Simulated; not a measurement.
# Nb4F6O4Mo, PBE +U: a self-consistent calculation at fixed positions

Program: an electronic-structure code (development build), plane waves with its own PAW datasets. The cell is a crystal's, with a point defect. It was generated, and needn't be a real material.

## Input

Lengths are in Å, energies in eV and positions fractional. Keys for the starting density, mixing and convergence are left out.

```yaml
crystal:
  lattice:
    - [-0.00251, 5.376095, -0.039775]
    - [2.399824, -2.736021, 6.390679]
    - [6.039017, -0.002774, 0.025914]
  atoms:
    - { symbol: Nb, position: [0.595774, 0.685457, 0.311167], spin: 1.0 }
    - { symbol: Nb, position: [0.907632, 0.315123, 0.185424], spin: 1.0 }
    - { symbol: Nb, position: [0.402908, 0.316392, 0.688531], spin: 1.0 }
    - { symbol: Nb, position: [0.08564, 0.681395, 0.808628], spin: 1.0 }
    - { symbol: F, position: [0.452012, 0.796004, 0.969796] }
    - { symbol: F, position: [0.659459, 0.206833, 0.531666] }
    - { symbol: F, position: [0.55172, 0.20644, 0.028884] }
    - { symbol: F, position: [0.350022, 0.795771, 0.464782] }
    - { symbol: F, position: [0.896554, 0.002252, 0.248739] }
    - { symbol: F, position: [0.102438, 0.9961, 0.754373] }
    - { symbol: O, position: [0.244797, 0.40114, 0.361397] }
    - { symbol: O, position: [0.844326, 0.601071, 0.138747] }
    - { symbol: O, position: [0.764261, 0.596686, 0.644072] }
    - { symbol: O, position: [0.154904, 0.405626, 0.862161] }
    - { symbol: Mo, position: [0.253295, 0.003244, 0.361778], spin: 2.0 }
kpoints:
  mp_grid: { grid: [4, 3, 3], shift: [0.5, 0.5, 0.5] }
magnetization:
  spin_polarized: true
scf:
  occupations: { method: fermi_dirac }
hamiltonian:
  pseudopotentials: { kind: paw }
  xc: pbe
  hubbard:
    sites:
      - { species: Mo, l: d, u_eff: 2.5 }
      - { species: Nb, l: d, u_eff: 2.86 }
    projectors: all-electron-ortho-atomic
basis:
  ecutwfc: 420
```

## Result

- Free energy: -30276.0653 eV per cell, -2018.4044 eV per atom (its zero depends on the PAW datasets)
- Energy extrapolated to zero smearing: -30276.0620 eV per cell
- Valence electrons: 132
- k-points at the start of the run: 18
- Spin: collinear
- Total spin moment of the cell: about 4.0 μB

Electrons near each atom are the smooth valence density's integral over a sphere (radii in Å: Nb 1.40, F 0.96, O 0.95, Mo 1.40). The spheres may overlap, only waves up to 11 Å⁻¹ are summed, and the values aren't ionic charges. The spin moments are the program's own, from other spheres that don't overlap.

| Atom | Electrons | Spin moment, μB |
|---|---|---|
| Nb 1 | 11.39 | 0.77 |
| Nb 2 | 11.41 | 0.79 |
| Nb 3 | 11.33 | -0.79 |
| Nb 4 | 11.54 | -0.62 |
| F 5 | 6.71 | 0.00 |
| F 6 | 6.72 | 0.03 |
| F 7 | 6.76 | 0.04 |
| F 8 | 6.97 | 0.07 |
| F 9 | 6.81 | 0.07 |
| F 10 | 6.73 | 0.01 |
| O 11 | 5.71 | 0.00 |
| O 12 | 5.69 | -0.02 |
| O 13 | 5.73 | 0.01 |
| O 14 | 5.72 | 0.01 |
| Mo 15 | 13.21 | 1.44 |

Long-wave Fourier components of the smooth valence density, as its integral over the cell times exp(-iG·r), in electrons:

| h k l | d, Å | Re | Im |
|---|---|---|---|
| 0 1 0 | 6.360 | -3.77 | -0.10 |
| 0 0 1 | 5.643 | -6.80 | -8.40 |
| 0 1 1 | 5.251 | -7.23 | -8.73 |
| 1 -1 0 | 4.978 | -2.86 | -10.8 |
| 1 0 0 | 4.926 | -2.05 | -10.1 |
| 1 -1 -1 | 4.012 | -24.8 | 6.44 |
| 1 0 1 | 4.003 | 24.3 | 7.38 |
| 0 1 -1 | 3.627 | -5.62 | 7.45 |
| 1 -1 1 | 3.505 | 5.27 | 5.49 |
| 1 0 -1 | 3.474 | -4.54 | 5.13 |
| 1 -2 0 | 3.353 | 1.70 | -8.51 |
| 0 2 1 | 3.323 | -5.55 | -5.57 |
| 1 -2 -1 | 3.318 | 29.9 | 5.09 |
| 1 1 0 | 3.305 | 0.78 | -8.27 |

This state isn't known to be the ground state.
